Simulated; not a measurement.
# YO6Ba2Nb, LDA: a self-consistent calculation at fixed positions

Program: an electronic-structure code (development build), plane waves with its own PAW datasets. The cell matches entry 1528502 of the Crystallography Open Database, at 1.016 times its volume per atom.

## Input

Lengths are in Å, energies in eV and positions fractional. Keys for the starting density, mixing and convergence are left out.

```yaml
crystal:
  lattice:
    - [0.0, 4.2382397, 4.2382397]
    - [4.2382397, 0.0, 4.2382397]
    - [4.2382397, 4.2382397, 0.0]
  atoms:
    - { symbol: "Y", position: [0.0, 0.0, 0.0] }
    - { symbol: O, position: [0.7335, 0.2665, 0.2665] }
    - { symbol: O, position: [0.2665, 0.7335, 0.2665] }
    - { symbol: O, position: [0.2665, 0.7335, 0.7335] }
    - { symbol: O, position: [0.7335, 0.2665, 0.7335] }
    - { symbol: O, position: [0.2665, 0.2665, 0.7335] }
    - { symbol: O, position: [0.7335, 0.7335, 0.2665] }
    - { symbol: Ba, position: [0.25, 0.25, 0.25] }
    - { symbol: Ba, position: [0.75, 0.75, 0.75] }
    - { symbol: Nb, position: [0.5, 0.5, 0.5] }
kpoints:
  mp_grid: { grid: [4, 4, 4], shift: [0.0, 0.0, 0.0] }
magnetization:
  spin_polarized: false
scf:
  occupations: { method: fermi_dirac }
  lower_state_search: "off"
hamiltonian:
  pseudopotentials: { kind: paw }
  xc: lda
basis:
  ecutwfc: 420
```

## Result

- Free energy: -23095.8660 eV per cell, -2309.5866 eV per atom (its zero depends on the PAW datasets)
- Energy extrapolated to zero smearing: -23095.8660 eV per cell
- Valence electrons: 80
- k-points at the start of the run: 8
- Spin: not polarised

Electrons near each atom are the smooth valence density's integral over a sphere (radii in Å: Y 1.40, O 0.95, Ba 1.40, Nb 1.40). The spheres may overlap, only waves up to 11 Å⁻¹ are summed, and the values aren't ionic charges.

| Atom | Electrons |
|---|---|
| Y 1 | 9.14 |
| O 2 | 5.69 |
| O 3 | 5.69 |
| O 4 | 5.69 |
| O 5 | 5.69 |
| O 6 | 5.69 |
| O 7 | 5.69 |
| Ba 8 | 7.34 |
| Ba 9 | 7.34 |
| Nb 10 | 12.17 |

Long-wave Fourier components of the smooth valence density, as its integral over the cell times exp(-iG·r), in electrons:

| h k l | d, Å | Re | Im |
|---|---|---|---|
| 0 0 1 | 4.894 | -5.17 | 0.00 |
| 0 1 0 | 4.894 | -5.17 | 0.00 |
| 1 0 0 | 4.894 | -5.17 | 0.00 |
| 1 1 1 | 4.894 | -5.17 | 0.00 |
| 0 1 1 | 4.238 | 15.8 | 0.00 |
| 1 0 1 | 4.238 | 15.8 | 0.00 |
| 1 1 0 | 4.238 | 15.8 | 0.00 |
| 0 1 -1 | 2.997 | 10.0 | 0.00 |
| 1 0 -1 | 2.997 | 10.0 | 0.00 |
| 1 1 2 | 2.997 | 10.0 | 0.00 |
| 1 2 1 | 2.997 | 10.0 | 0.00 |
| 1 -1 0 | 2.997 | 10.0 | 0.00 |
| 2 1 1 | 2.997 | 10.0 | 0.00 |
| 0 1 2 | 2.556 | -0.33 | 0.00 |

This state isn't known to be the ground state.
